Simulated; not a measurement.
# Tm4Cl2Pd4, a composed functional: a self-consistent calculation at fixed positions

Program: an electronic-structure code (development build), plane waves with its own PAW datasets. The cell is a known structure type with other elements put in, at an estimated volume. It was generated, and needn't be a real material.

## Input

Lengths are in Å, energies in eV and positions fractional. Keys for the starting density, mixing and convergence are left out.

```yaml
crystal:
  lattice:
    - [7.553344, 0.0, 0.0]
    - [0.0, 7.553344, 0.0]
    - [0.0, 0.0, 3.520664]
  atoms:
    - { symbol: Tm, position: [0.1716, 0.6716, 0.5] }
    - { symbol: Tm, position: [0.3284, 0.1716, 0.5] }
    - { symbol: Tm, position: [0.8284, 0.3284, 0.5] }
    - { symbol: Tm, position: [0.6716, 0.8284, 0.5] }
    - { symbol: Cl, position: [0.0, 0.0, 0.0] }
    - { symbol: Cl, position: [0.5, 0.5, 0.0] }
    - { symbol: Pd, position: [0.3706, 0.8706, 0.0] }
    - { symbol: Pd, position: [0.1294, 0.3706, 0.0] }
    - { symbol: Pd, position: [0.6294, 0.1294, 0.0] }
    - { symbol: Pd, position: [0.8706, 0.6294, 0.0] }
kpoints:
  mp_grid: { grid: [3, 3, 5], shift: [0.0, 0.0, 0.0] }
magnetization:
  spin_polarized: false
scf:
  occupations: { method: fermi_dirac }
  lower_state_search: "off"
hamiltonian:
  pseudopotentials: { kind: paw }
  xc: { exchange: rpw86, correlation: pbe }
basis:
  ecutwfc: 420
```

## Result

- Free energy: -82187.7620 eV per cell, -8218.7762 eV per atom (its zero depends on the PAW datasets)
- Energy extrapolated to zero smearing: -82186.9728 eV per cell
- Valence electrons: 178
- k-points at the start of the run: 9
- Spin: not polarised

Electrons near each atom are the smooth valence density's integral over a sphere (radii in Å: Tm 1.40, Cl 1.28, Pd 1.40). The spheres may overlap, only waves up to 11 Å⁻¹ are summed, and the values aren't ionic charges.

| Atom | Electrons |
|---|---|
| Tm 1 | 21.00 |
| Tm 2 | 21.00 |
| Tm 3 | 21.00 |
| Tm 4 | 21.00 |
| Cl 5 | 6.18 |
| Cl 6 | 6.18 |
| Pd 7 | 17.43 |
| Pd 8 | 17.43 |
| Pd 9 | 17.43 |
| Pd 10 | 17.43 |

Long-wave Fourier components of the smooth valence density, as its integral over the cell times exp(-iG·r), in electrons:

| h k l | d, Å | Re | Im |
|---|---|---|---|
| 1 1 0 | 5.341 | -36.2 | 0.00 |
| 1 -1 0 | 5.341 | -36.2 | 0.00 |
| 0 2 0 | 3.777 | -33.0 | 0.00 |
| 2 0 0 | 3.777 | -33.0 | 0.00 |
| 0 0 1 | 3.521 | -7.69 | 0.00 |
| 1 2 0 | 3.378 | -12.4 | 0.00 |
| 1 -2 0 | 3.378 | 12.4 | 0.00 |
| 2 1 0 | 3.378 | 12.4 | 0.00 |
| 2 -1 0 | 3.378 | -12.4 | 0.00 |
| 1 1 1 | 2.939 | -0.86 | 0.00 |
| 1 1 -1 | 2.939 | -0.86 | 0.00 |
| 1 -1 1 | 2.939 | -0.86 | 0.00 |
| 1 -1 -1 | 2.939 | -0.86 | 0.00 |
| 2 2 0 | 2.671 | 24.2 | 0.00 |

This state isn't known to be the ground state.
